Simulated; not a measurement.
# Se4GeHgCd2, r2SCAN: a self-consistent calculation at fixed positions

Program: an electronic-structure code (development build), plane waves with its own PAW datasets. The cell is a known structure type with other elements put in, then strained and with its atoms displaced. It was generated, and needn't be a real material.

## Input

Lengths are in Å, energies in eV and positions fractional. Keys for the starting density, mixing and convergence are left out.

```yaml
crystal:
  lattice:
    - [-0.022971, 6.021235, 0.021309]
    - [5.954866, -0.022971, 0.068458]
    - [2.900186, 2.978663, -5.434092]
  atoms:
    - { symbol: Se, position: [0.396109, 0.38151, 0.728978] }
    - { symbol: Se, position: [0.590001, 0.118752, 0.26702] }
    - { symbol: Se, position: [0.842221, 0.840455, 0.737228] }
    - { symbol: Se, position: [0.102645, 0.563033, 0.276598] }
    - { symbol: Ge, position: [0.498558, 0.502297, 0.008802] }
    - { symbol: Hg, position: [0.012816, 0.987169, 0.003052] }
    - { symbol: Cd, position: [0.724359, 0.257849, 0.50648] }
    - { symbol: Cd, position: [0.267469, 0.730963, 0.491824] }
kpoints:
  mp_grid: { grid: [4, 4, 4], shift: [0.0, 0.0, 0.5] }
magnetization:
  spin_polarized: false
scf:
  occupations: { method: fermi_dirac }
  lower_state_search: "off"
hamiltonian:
  pseudopotentials: { kind: paw }
  xc: r2scan
basis:
  ecutwfc: 500
```

## Result

- Free energy: -56579.9772 eV per cell, -7072.4972 eV per atom (its zero depends on the PAW datasets)
- Energy extrapolated to zero smearing: -56579.9424 eV per cell
- Valence electrons: 138
- k-points at the start of the run: 32
- Spin: not polarised

Electrons near each atom are the smooth valence density's integral over a sphere (radii in Å: Se 1.40, Ge 1.40, Hg 1.40, Cd 1.40). The spheres may overlap, only waves up to 11 Å⁻¹ are summed, and the values aren't ionic charges.

| Atom | Electrons |
|---|---|
| Se 1 | 15.40 |
| Se 2 | 15.24 |
| Se 3 | 15.18 |
| Se 4 | 15.30 |
| Ge 5 | 13.01 |
| Hg 6 | 18.59 |
| Cd 7 | 19.16 |
| Cd 8 | 18.95 |

Long-wave Fourier components of the smooth valence density, as its integral over the cell times exp(-iG·r), in electrons:

| h k l | d, Å | Re | Im |
|---|---|---|---|
| 0 0 1 | 5.478 | -12.4 | -1.08 |
| 1 0 0 | 5.293 | -3.88 | 0.72 |
| 0 1 0 | 5.283 | -3.44 | -0.36 |
| 1 0 1 | 5.260 | 4.05 | -2.90 |
| 0 1 1 | 5.180 | 4.63 | 2.26 |
| 1 -1 0 | 4.250 | -4.12 | -2.41 |
| 1 1 1 | 4.217 | -4.55 | -2.20 |
| 1 1 0 | 3.377 | 40.9 | 45.5 |
| 1 -1 1 | 3.377 | 54.7 | 43.0 |
| 1 -1 -1 | 3.339 | 50.0 | -47.3 |
| 1 1 2 | 3.307 | 62.1 | -43.8 |
| 0 1 -1 | 3.146 | 10.8 | 1.40 |
| 1 0 -1 | 3.133 | 11.6 | 1.45 |
| 1 0 2 | 3.112 | 5.77 | -0.47 |

This state isn't known to be the ground state.
